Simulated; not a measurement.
# NbN, BLYP: a self-consistent calculation at fixed positions

Program: an electronic-structure code (development build), plane waves with its own PAW datasets. The cell matches entry 1011319 of the Crystallography Open Database, at 0.967 times its volume per atom.

## Input

Lengths are in Å, energies in eV and positions fractional. Keys for the starting density, mixing and convergence are left out.

```yaml
crystal:
  lattice:
    - [0.0, 2.180805, 2.180805]
    - [2.180805, 0.0, 2.180805]
    - [2.180805, 2.180805, 0.0]
  atoms:
    - { symbol: Nb, position: [0.5, 0.5, 0.5] }
    - { symbol: "N", position: [0.0, 0.0, 0.0] }
kpoints:
  mp_grid: { grid: [7, 7, 7], shift: [0.0, 0.0, 0.0] }
magnetization:
  spin_polarized: false
scf:
  occupations: { method: fermi_dirac }
  lower_state_search: "off"
hamiltonian:
  pseudopotentials: { kind: paw }
  xc: blyp
basis:
  ecutwfc: 420
```

## Result

- Free energy: -4952.2476 eV per cell, -2476.1238 eV per atom (its zero depends on the PAW datasets)
- Energy extrapolated to zero smearing: -4952.2324 eV per cell
- Valence electrons: 18
- k-points at the start of the run: 20
- Spin: not polarised

Electrons near each atom are the smooth valence density's integral over a sphere (radii in Å: Nb 1.40, N 1.02). The spheres may overlap, only waves up to 11 Å⁻¹ are summed, and the values aren't ionic charges.

| Atom | Electrons |
|---|---|
| Nb 1 | 11.85 |
| N 2 | 5.17 |

Long-wave Fourier components of the smooth valence density, as its integral over the cell times exp(-iG·r), in electrons:

| h k l | d, Å | Re | Im |
|---|---|---|---|
| 0 0 1 | 2.518 | -2.54 | 0.00 |
| 0 1 0 | 2.518 | -2.54 | 0.00 |
| 1 0 0 | 2.518 | -2.54 | 0.00 |
| 1 1 1 | 2.518 | -2.54 | 0.00 |
| 0 1 1 | 2.181 | 6.81 | 0.00 |
| 1 0 1 | 2.181 | 6.81 | 0.00 |
| 1 1 0 | 2.181 | 6.81 | 0.00 |
| 0 1 -1 | 1.542 | 3.12 | 0.00 |
| 1 0 -1 | 1.542 | 3.12 | 0.00 |
| 1 1 2 | 1.542 | 3.12 | 0.00 |
| 1 2 1 | 1.542 | 3.12 | 0.00 |
| 1 -1 0 | 1.542 | 3.12 | 0.00 |
| 2 1 1 | 1.542 | 3.12 | 0.00 |
| 0 1 2 | 1.315 | -0.38 | 0.00 |

This state isn't known to be the ground state.
